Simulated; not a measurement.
# BaTiO3, PBE: a self-consistent calculation at fixed positions

Program: an electronic-structure code (development build), plane waves with its own PAW datasets. The cell matches entry 9014627 of the Crystallography Open Database, at 1.044 times its volume per atom.

## Input

Lengths are in Å, energies in eV and positions fractional. Keys for the starting density, mixing and convergence are left out.

```yaml
crystal:
  lattice:
    - [-4.03796113, 0.0, 0.0]
    - [0.0, -2.87636004, 2.88619982]
    - [0.0, 2.87636004, 2.88619982]
  atoms:
    - { symbol: Ba, position: [0.0, 0.0, 0.0] }
    - { symbol: Ti, position: [0.5, 0.5143, 0.5143] }
    - { symbol: O, position: [0.0, 0.489, 0.489] }
    - { symbol: O, position: [0.5, 0.99223, 0.50443] }
    - { symbol: O, position: [0.5, 0.50443, 0.99223] }
kpoints:
  mp_grid: { grid: [5, 5, 5], shift: [0.0, 0.0, 0.0] }
magnetization:
  spin_polarized: false
scf:
  occupations: { method: fermi_dirac, width: 0.0142 }
  lower_state_search: "off"
hamiltonian:
  pseudopotentials: { kind: paw }
  xc: pbe
basis:
  ecutwfc: 420
```

## Result

- Free energy: -10159.5548 eV per cell, -2031.9110 eV per atom (its zero depends on the PAW datasets)
- Energy extrapolated to zero smearing: -10159.5548 eV per cell
- Valence electrons: 40
- k-points at the start of the run: 27
- Spin: not polarised

Electrons near each atom are the smooth valence density's integral over a sphere (radii in Å: Ba 1.40, Ti 1.40, O 0.95). The spheres may overlap, only waves up to 11 Å⁻¹ are summed, and the values aren't ionic charges.

| Atom | Electrons |
|---|---|
| Ba 1 | 7.42 |
| Ti 2 | 11.53 |
| O 3 | 5.68 |
| O 4 | 5.68 |
| O 5 | 5.68 |

Long-wave Fourier components of the smooth valence density, as its integral over the cell times exp(-iG·r), in electrons:

| h k l | d, Å | Re | Im |
|---|---|---|---|
| 0 0 1 | 4.075 | -8.50 | 0.84 |
| 0 1 0 | 4.075 | -8.50 | 0.84 |
| 1 0 0 | 4.038 | -8.53 | 0.00 |
| 0 1 1 | 2.886 | 5.55 | -0.85 |
| 0 1 -1 | 2.876 | 5.70 | 0.00 |
| 1 0 1 | 2.868 | 5.64 | -1.28 |
| 1 0 -1 | 2.868 | 5.64 | 1.28 |
| 1 1 0 | 2.868 | 5.64 | -1.28 |
| 1 -1 0 | 2.868 | 5.64 | 1.28 |
| 1 1 1 | 2.348 | 7.26 | 1.72 |
| 1 -1 -1 | 2.348 | 7.26 | -1.72 |
| 1 1 -1 | 2.343 | 7.16 | 0.00 |
| 1 -1 1 | 2.343 | 7.16 | 0.00 |
| 0 0 2 | 2.037 | 15.1 | -0.30 |

This state isn't known to be the ground state.
